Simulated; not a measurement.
# K2Cr2F6, a composed functional +U: a self-consistent calculation at fixed positions

Program: an electronic-structure code (development build), plane waves with its own PAW datasets. The cell is a known structure type with other elements put in, at an estimated volume. It was generated, and needn't be a real material.

## Input

Lengths are in Å, energies in eV and positions fractional. Keys for the starting density, mixing and convergence are left out.

```yaml
crystal:
  lattice:
    - [3.96193592, 0.0, 0.0]
    - [0.0, 3.96193592, 0.0]
    - [0.0, 0.0, 7.92387185]
  atoms:
    - { symbol: K, position: [0.0, 0.0, 0.0], spin: 0.0 }
    - { symbol: K, position: [0.0, 0.0, 0.5], spin: 0.0 }
    - { symbol: Cr, position: [0.5, 0.5, 0.25], spin: 3.0 }
    - { symbol: Cr, position: [0.5, 0.5, 0.75], spin: 3.0 }
    - { symbol: F, position: [0.5, 0.5, 0.0], spin: 0.0 }
    - { symbol: F, position: [0.5, 0.5, 0.5], spin: 0.0 }
    - { symbol: F, position: [0.0, 0.5, 0.25], spin: 0.0 }
    - { symbol: F, position: [0.0, 0.5, 0.75], spin: 0.0 }
    - { symbol: F, position: [0.5, 0.0, 0.25], spin: 0.0 }
    - { symbol: F, position: [0.5, 0.0, 0.75], spin: 0.0 }
kpoints:
  mp_grid: { grid: [5, 5, 3], shift: [0.5, 0.5, 0.5] }
magnetization:
  spin_polarized: true
scf:
  occupations: { method: fermi_dirac, width: 0.1467 }
  lower_state_search: "off"
hamiltonian:
  pseudopotentials: { kind: paw }
  xc:
    exchange: { pbe: { weight: 1.0, kappa: 1.079, mu: 0.1596 } }
    correlation: { pbe: 1.0 }
  hubbard:
    projectors: all-electron-ortho-atomic
    sites: [{ species: Cr, l: d, u_eff: 1.55 }]
basis:
  ecutwfc: 420
```

## Result

- Free energy: -14590.5402 eV per cell, -1459.0540 eV per atom (its zero depends on the PAW datasets)
- Energy extrapolated to zero smearing: -14590.4934 eV per cell
- Valence electrons: 88
- k-points at the start of the run: 12
- Spin: collinear
- Total spin moment of the cell: about 8.0 μB

Electrons near each atom are the smooth valence density's integral over a sphere (radii in Å: K 1.40, Cr 1.40, F 0.96). The spheres may overlap, only waves up to 11 Å⁻¹ are summed, and the values aren't ionic charges. The spin moments are the program's own, from other spheres that don't overlap.

| Atom | Electrons | Spin moment, μB |
|---|---|---|
| K 1 | 7.88 | 0.00 |
| K 2 | 7.88 | 0.00 |
| Cr 3 | 13.98 | 3.11 |
| Cr 4 | 13.98 | 3.11 |
| F 5 | 6.77 | 0.03 |
| F 6 | 6.77 | 0.03 |
| F 7 | 6.78 | 0.03 |
| F 8 | 6.78 | 0.03 |
| F 9 | 6.78 | 0.03 |
| F 10 | 6.78 | 0.03 |

Long-wave Fourier components of the smooth valence density, as its integral over the cell times exp(-iG·r), in electrons:

| h k l | d, Å | Re | Im |
|---|---|---|---|
| 0 0 2 | 3.962 | -21.6 | 0.00 |
| 0 1 0 | 3.962 | -21.5 | 0.00 |
| 1 0 0 | 3.962 | -21.5 | 0.00 |
| 0 1 2 | 2.801 | 16.9 | 0.00 |
| 0 1 -2 | 2.801 | 16.9 | 0.00 |
| 1 0 2 | 2.801 | 16.9 | 0.00 |
| 1 0 -2 | 2.801 | 16.9 | 0.00 |
| 1 1 0 | 2.801 | 16.9 | 0.00 |
| 1 -1 0 | 2.801 | 16.9 | 0.00 |
| 1 1 2 | 2.287 | 19.3 | 0.00 |
| 1 1 -2 | 2.287 | 19.3 | 0.00 |
| 1 -1 2 | 2.287 | 19.3 | 0.00 |
| 1 -1 -2 | 2.287 | 19.3 | 0.00 |
| 0 0 4 | 1.981 | 42.9 | 0.00 |

This state isn't known to be the ground state.
